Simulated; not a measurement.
# S6PdTa2, r2SCAN: a self-consistent calculation at fixed positions

Program: an electronic-structure code (development build), plane waves with its own PAW datasets. The cell is a slab in vacuum. It was generated, and needn't be a real material.

## Input

Lengths are in Å, energies in eV and positions fractional. Keys for the starting density, mixing and convergence are left out.

```yaml
crystal:
  lattice:
    - [9.628553, 0.0, 0.0]
    - [-1.590633, -5.962253, 0.0]
    - [0.0, 0.0, 14.929596]
  atoms:
    - { symbol: S, position: [0.801487, 0.776849, 0.098557] }
    - { symbol: S, position: [0.258689, 0.175659, 0.100767] }
    - { symbol: Pd, position: [0.03049, 0.956494, 0.098492] }
    - { symbol: S, position: [0.136865, 0.658872, 0.062282] }
    - { symbol: S, position: [0.909568, 0.236049, 0.151452] }
    - { symbol: Ta, position: [0.338189, 0.850434, 0.170709] }
    - { symbol: Ta, position: [0.719768, 0.053129, 0.042862] }
    - { symbol: S, position: [0.587585, 0.137392, 0.184054] }
    - { symbol: S, position: [0.47282, 0.727202, 0.034549] }
kpoints:
  mp_grid: { grid: [2, 3, 1], shift: [0.0, 0.0, 0.0] }
magnetization:
  spin_polarized: false
scf:
  occupations: { method: gaussian, width: 0.289 }
  lower_state_search: "off"
hamiltonian:
  pseudopotentials: { kind: paw }
  xc: r2scan
basis:
  ecutwfc: 500
```

## Result

- Free energy: -32306.7937 eV per cell, -3589.6437 eV per atom (its zero depends on the PAW datasets)
- Energy extrapolated to zero smearing: -32306.7393 eV per cell
- Valence electrons: 80
- k-points at the start of the run: 4
- Spin: not polarised

Electrons near each atom are the smooth valence density's integral over a sphere (radii in Å: S 1.32, Pd 1.40, Ta 1.40). The spheres may overlap, only waves up to 11 Å⁻¹ are summed, and the values aren't ionic charges.

| Atom | Electrons |
|---|---|
| S 1 | 5.54 |
| S 2 | 5.24 |
| Pd 3 | 17.55 |
| S 4 | 5.18 |
| S 5 | 5.19 |
| Ta 6 | 10.76 |
| Ta 7 | 11.05 |
| S 8 | 5.19 |
| S 9 | 5.14 |

Long-wave Fourier components of the smooth valence density, as its integral over the cell times exp(-iG·r), in electrons:

| h k l | d, Å | Re | Im |
|---|---|---|---|
| 0 0 1 | 14.930 | 58.7 | -45.0 |
| 1 0 0 | 9.303 | 7.93 | -1.29 |
| 1 0 1 | 7.896 | 4.34 | -3.03 |
| 1 0 -1 | 7.896 | 12.5 | 5.46 |
| 0 0 2 | 7.465 | 15.6 | -56.1 |
| 0 1 0 | 5.962 | 34.6 | 10.1 |
| 1 0 2 | 5.822 | 2.29 | -4.96 |
| 1 0 -2 | 5.822 | 9.83 | 17.4 |
| 1 -1 0 | 5.736 | -3.86 | 4.78 |
| 0 1 1 | 5.537 | 29.1 | -11.5 |
| 0 1 -1 | 5.537 | 21.1 | 29.3 |
| 1 -1 1 | 5.355 | -0.02 | 10.1 |
| 1 -1 -1 | 5.355 | 2.70 | 1.07 |
| 0 0 3 | 4.976 | -13.3 | -36.4 |

This state isn't known to be the ground state.
